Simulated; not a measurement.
# Li3Bi2, PBE: a self-consistent calculation at fixed positions

Program: an electronic-structure code (development build), plane waves with its own PAW datasets. The cell is a crystal's, with a point defect. It was generated, and needn't be a real material.

## Input

Lengths are in Å, energies in eV and positions fractional. Keys for the starting density, mixing and convergence are left out.

```yaml
crystal:
  lattice:
    - [2.277415, 3.998513, 0.008558]
    - [-2.379606, 4.057513, 0.032575]
    - [-0.038261, 0.037831, 7.427336]
  atoms:
    - { symbol: Li, position: [0.331285, 0.305834, 0.595647] }
    - { symbol: Li, position: [0.706384, 0.613332, 0.357954] }
    - { symbol: Li, position: [0.009181, 0.974694, 0.497661] }
    - { symbol: Bi, position: [0.339501, 0.290482, 0.235588] }
    - { symbol: Bi, position: [0.663803, 0.697668, 0.759124] }
kpoints:
  mp_grid: { grid: [5, 5, 3], shift: [0.5, 0.0, 0.5] }
magnetization:
  spin_polarized: false
scf:
  occupations: { method: fermi_dirac, width: 0.0377 }
  lower_state_search: "off"
hamiltonian:
  pseudopotentials: { kind: paw }
  xc: pbe
basis:
  ecutwfc: 420
```

## Result

- Free energy: -25407.3230 eV per cell, -5081.4646 eV per atom (its zero depends on the PAW datasets)
- Energy extrapolated to zero smearing: -25407.3124 eV per cell
- Valence electrons: 39
- k-points at the start of the run: 38
- Spin: not polarised

Electrons near each atom are the smooth valence density's integral over a sphere (radii in Å: Li 1.40, Bi 1.40). The spheres may overlap, only waves up to 11 Å⁻¹ are summed, and the values aren't ionic charges.

| Atom | Electrons |
|---|---|
| Li 1 | 2.79 |
| Li 2 | 2.74 |
| Li 3 | 2.55 |
| Bi 4 | 12.81 |
| Bi 5 | 12.75 |

Long-wave Fourier components of the smooth valence density, as its integral over the cell times exp(-iG·r), in electrons:

| h k l | d, Å | Re | Im |
|---|---|---|---|
| 0 0 1 | 7.427 | -4.57 | -0.59 |
| 0 1 0 | 4.076 | -6.13 | -0.55 |
| 1 1 0 | 4.027 | -13.8 | -0.44 |
| 1 0 0 | 3.987 | -10.1 | 0.16 |
| 0 0 2 | 3.713 | -16.6 | -0.45 |
| 0 1 1 | 3.594 | -16.5 | 0.22 |
| 1 1 1 | 3.555 | 10.3 | 0.15 |
| 0 1 -1 | 3.552 | 14.8 | -0.01 |
| 1 1 -1 | 3.525 | -12.6 | -0.37 |
| 1 0 -1 | 3.518 | 11.6 | 0.11 |
| 1 0 1 | 3.508 | -14.6 | 0.08 |
| 0 1 2 | 2.764 | 1.20 | -1.13 |
| 1 1 2 | 2.744 | 15.0 | 2.03 |
| 0 1 -2 | 2.726 | 10.3 | 0.20 |

This state isn't known to be the ground state.
